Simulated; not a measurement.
# SiCaGa4Li2, PBE with spin-orbit coupling: a self-consistent calculation at fixed positions

Program: an electronic-structure code (development build), plane waves with its own PAW datasets. The cell is a known structure type with other elements put in, at an estimated volume. It was generated, and needn't be a real material.

## Input

Lengths are in Å, energies in eV and positions fractional. Keys for the starting density, mixing and convergence are left out.

```yaml
crystal:
  lattice:
    - [-2.826923, 2.826923, 3.632935]
    - [2.826923, -2.826923, 3.632935]
    - [2.826923, 2.826923, -3.632935]
  atoms:
    - { symbol: Si, position: [0.0, 0.0, 0.0] }
    - { symbol: Ca, position: [0.5, 0.5, 0.0] }
    - { symbol: Ga, position: [0.331, 0.331, 0.378] }
    - { symbol: Ga, position: [0.669, 0.047, 0.0] }
    - { symbol: Ga, position: [0.953, 0.953, 0.622] }
    - { symbol: Ga, position: [0.047, 0.669, 0.0] }
    - { symbol: Li, position: [0.75, 0.25, 0.5] }
    - { symbol: Li, position: [0.25, 0.75, 0.5] }
kpoints:
  mp_grid: { grid: [4, 4, 5], shift: [0.0, 0.0, 0.0] }
magnetization:
  noncollinear: true
  spin_orbit: true
scf:
  occupations: { method: fermi_dirac }
hamiltonian:
  pseudopotentials: { kind: paw_fr }
  xc: pbe
basis:
  ecutwfc: 420
```

## Result

- Free energy: -17979.5261 eV per cell, -2247.4408 eV per atom (its zero depends on the PAW datasets)
- Energy extrapolated to zero smearing: -17979.4738 eV per cell
- Valence electrons: 72
- k-points at the start of the run: 27
- Spin: spinor wavefunctions, with every site's spin moment under 0.01 μB

Electrons near each atom are the smooth valence density's integral over a sphere (radii in Å: Si 1.40, Ca 1.40, Ga 1.40, Li 1.40). The spheres may overlap, only waves up to 11 Å⁻¹ are summed, and the values aren't ionic charges.

| Atom | Electrons |
|---|---|
| Si 1 | 6.43 |
| Ca 2 | 8.80 |
| Ga 3 | 12.68 |
| Ga 4 | 12.69 |
| Ga 5 | 12.69 |
| Ga 6 | 12.69 |
| Li 7 | 3.58 |
| Li 8 | 3.58 |

Long-wave Fourier components of the smooth valence density, as its integral over the cell times exp(-iG·r), in electrons:

| h k l | d, Å | Re | Im |
|---|---|---|---|
| 0 1 0 | 4.462 | 5.16 | 0.01 |
| 0 1 -1 | 4.462 | 5.16 | 0.01 |
| 1 0 0 | 4.462 | 5.16 | 0.01 |
| 1 0 -1 | 4.462 | 5.16 | 0.01 |
| 0 0 1 | 3.998 | 10.4 | 0.00 |
| 1 -1 0 | 3.998 | 10.4 | 0.00 |
| 1 1 -1 | 3.633 | -4.42 | 0.01 |
| 1 -1 1 | 2.827 | -15.3 | 0.00 |
| 1 -1 -1 | 2.827 | -15.3 | 0.00 |
| 0 2 -1 | 2.689 | 8.45 | -28.6 |
| 1 1 0 | 2.689 | 8.46 | 28.6 |
| 1 1 -2 | 2.689 | 8.45 | 28.6 |
| 2 0 -1 | 2.689 | 8.45 | -28.6 |
| 0 1 1 | 2.388 | -9.33 | 15.7 |

This state isn't known to be the ground state.
